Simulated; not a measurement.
# Si2Cu2Lu2, r2SCAN: a self-consistent calculation at fixed positions

Program: an electronic-structure code (development build), plane waves with its own PAW datasets. The cell is strained, with displaced atoms. It was generated, and needn't be a real material.

## Input

Lengths are in Å, energies in eV and positions fractional. Keys for the starting density, mixing and convergence are left out.

```yaml
crystal:
  lattice:
    - [2.136949, 3.58481, -0.101848]
    - [-2.092055, 3.558891, -0.035978]
    - [-0.112283, -0.135642, 7.080216]
  atoms:
    - { symbol: Si, position: [0.351263, 0.303219, 0.758082] }
    - { symbol: Si, position: [0.67186, 0.624245, 0.249683] }
    - { symbol: Cu, position: [0.343645, 0.311734, 0.261789] }
    - { symbol: Cu, position: [0.668045, 0.661748, 0.74813] }
    - { symbol: Lu, position: [0.040228, 0.948571, 0.000564] }
    - { symbol: Lu, position: [0.987085, 0.003913, 0.504708] }
kpoints:
  mp_grid: { grid: [5, 5, 3], shift: [0.5, 0.5, 0.5] }
magnetization:
  spin_polarized: false
scf:
  occupations: { method: fermi_dirac }
  lower_state_search: "off"
hamiltonian:
  pseudopotentials: { kind: paw }
  xc: r2scan
basis:
  ecutwfc: 500
```

## Result

- Free energy: -44031.8735 eV per cell, -7338.6456 eV per atom (its zero depends on the PAW datasets)
- Energy extrapolated to zero smearing: -44031.8454 eV per cell
- Valence electrons: 96
- k-points at the start of the run: 38
- Spin: not polarised

Electrons near each atom are the smooth valence density's integral over a sphere (radii in Å: Si 1.40, Cu 1.40, Lu 1.40). The spheres may overlap, only waves up to 11 Å⁻¹ are summed, and the values aren't ionic charges.

| Atom | Electrons |
|---|---|
| Si 1 | 3.52 |
| Si 2 | 3.52 |
| Cu 3 | 18.83 |
| Cu 4 | 18.83 |
| Lu 5 | 22.86 |
| Lu 6 | 22.85 |

Long-wave Fourier components of the smooth valence density, as the integral over the cell of the density times exp(-iG·r), in electrons:

| h k l | d, Å | Re | Im |
|---|---|---|---|
| 0 0 1 | 7.074 | -1.36 | 0.64 |
| 1 0 0 | 3.656 | 18.9 | -2.47 |
| 0 1 0 | 3.619 | 20.8 | 3.93 |
| 1 1 0 | 3.570 | 19.8 | 1.39 |
| 0 0 2 | 3.537 | 3.14 | 0.86 |
| 1 0 -1 | 3.311 | 23.6 | -6.52 |
| 1 1 -1 | 3.237 | -22.5 | -1.71 |
| 0 1 1 | 3.232 | -24.9 | 5.72 |
| 0 1 -1 | 3.212 | 24.0 | 8.18 |
| 1 0 1 | 3.188 | -23.2 | -3.96 |
| 1 1 1 | 3.139 | 23.7 | 0.78 |
| 1 0 -2 | 2.603 | 43.6 | -1.34 |
| 1 1 -2 | 2.562 | 47.2 | 4.83 |
| 0 1 2 | 2.539 | 44.7 | 3.88 |

This state isn't known to be the ground state.
